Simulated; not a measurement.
# Ni2Ta, r2SCAN +U: a self-consistent calculation at fixed positions

Program: an electronic-structure code (development build), plane waves with its own PAW datasets. The cell is a crystal's, with a point defect. It was generated, and needn't be a real material.

## Input

Lengths are in Å, energies in eV and positions fractional. Keys for the starting density, mixing and convergence are left out.

```yaml
crystal:
  lattice:
    - [0.03598, 3.017886, 3.021056]
    - [2.999769, 0.00795, 3.049086]
    - [2.953313, 2.99946, 0.054406]
  atoms:
    - { symbol: Ni, position: [0.226416, 0.282848, 0.221884] }
    - { symbol: Ni, position: [0.723021, 0.771289, 0.701169] }
    - { symbol: Ta, position: [0.545245, 0.470121, 0.516728] }
kpoints:
  mp_grid: { grid: [5, 5, 5], shift: [0.0, 0.0, 0.5] }
magnetization:
  spin_polarized: false
scf:
  occupations: { method: fermi_dirac }
  lower_state_search: "off"
hamiltonian:
  pseudopotentials: { kind: paw }
  xc: r2scan
  hubbard:
    projectors: all-electron-ortho-atomic
    sites: [{ species: Ni, l: d, u_eff: 1.54 }]
basis:
  ecutwfc: 500
```

## Result

- Free energy: -21631.0191 eV per cell, -7210.3397 eV per atom (its zero depends on the PAW datasets)
- Energy extrapolated to zero smearing: -21630.9659 eV per cell
- Valence electrons: 49
- k-points at the start of the run: 63
- Spin: not polarised

Electrons near each atom are the smooth valence density's integral over a sphere (radii in Å: Ni 1.38, Ta 1.40). The spheres may overlap, only waves up to 11 Å⁻¹ are summed, and the values aren't ionic charges.

| Atom | Electrons |
|---|---|
| Ni 1 | 17.77 |
| Ni 2 | 17.74 |
| Ta 3 | 11.13 |

Eigenvalues of the Hubbard occupation matrices (for one spin):

- Ni 1 3d: 0.84 0.86 0.89 0.91 0.92
- Ni 2 3d: 0.85 0.86 0.89 0.91 0.92

Long-wave Fourier components of the smooth valence density, as the integral over the cell of the density times exp(-iG·r), in electrons:

| h k l | d, Å | Re | Im |
|---|---|---|---|
| 1 1 1 | 3.490 | -4.20 | 2.27 |
| 0 1 0 | 3.478 | -8.43 | -1.23 |
| 1 0 0 | 3.434 | -7.41 | 2.04 |
| 0 0 1 | 3.406 | -9.13 | 0.33 |
| 1 1 0 | 3.007 | -20.8 | -0.35 |
| 1 0 1 | 3.005 | -19.0 | -13.2 |
| 0 1 1 | 2.958 | -20.5 | -1.41 |
| 1 2 1 | 2.138 | 25.8 | 1.28 |
| 2 1 1 | 2.135 | 23.7 | 6.50 |
| 0 1 -1 | 2.116 | 23.8 | -7.66 |
| 1 -1 0 | 2.112 | 24.2 | 5.32 |
| 1 1 2 | 2.104 | 22.8 | 8.64 |
| 1 0 -1 | 2.080 | 25.2 | -2.46 |
| 2 2 1 | 1.828 | -5.63 | 0.12 |

This state isn't known to be the ground state. Spin polarisation was switched off, and a magnetic state may lie much lower.
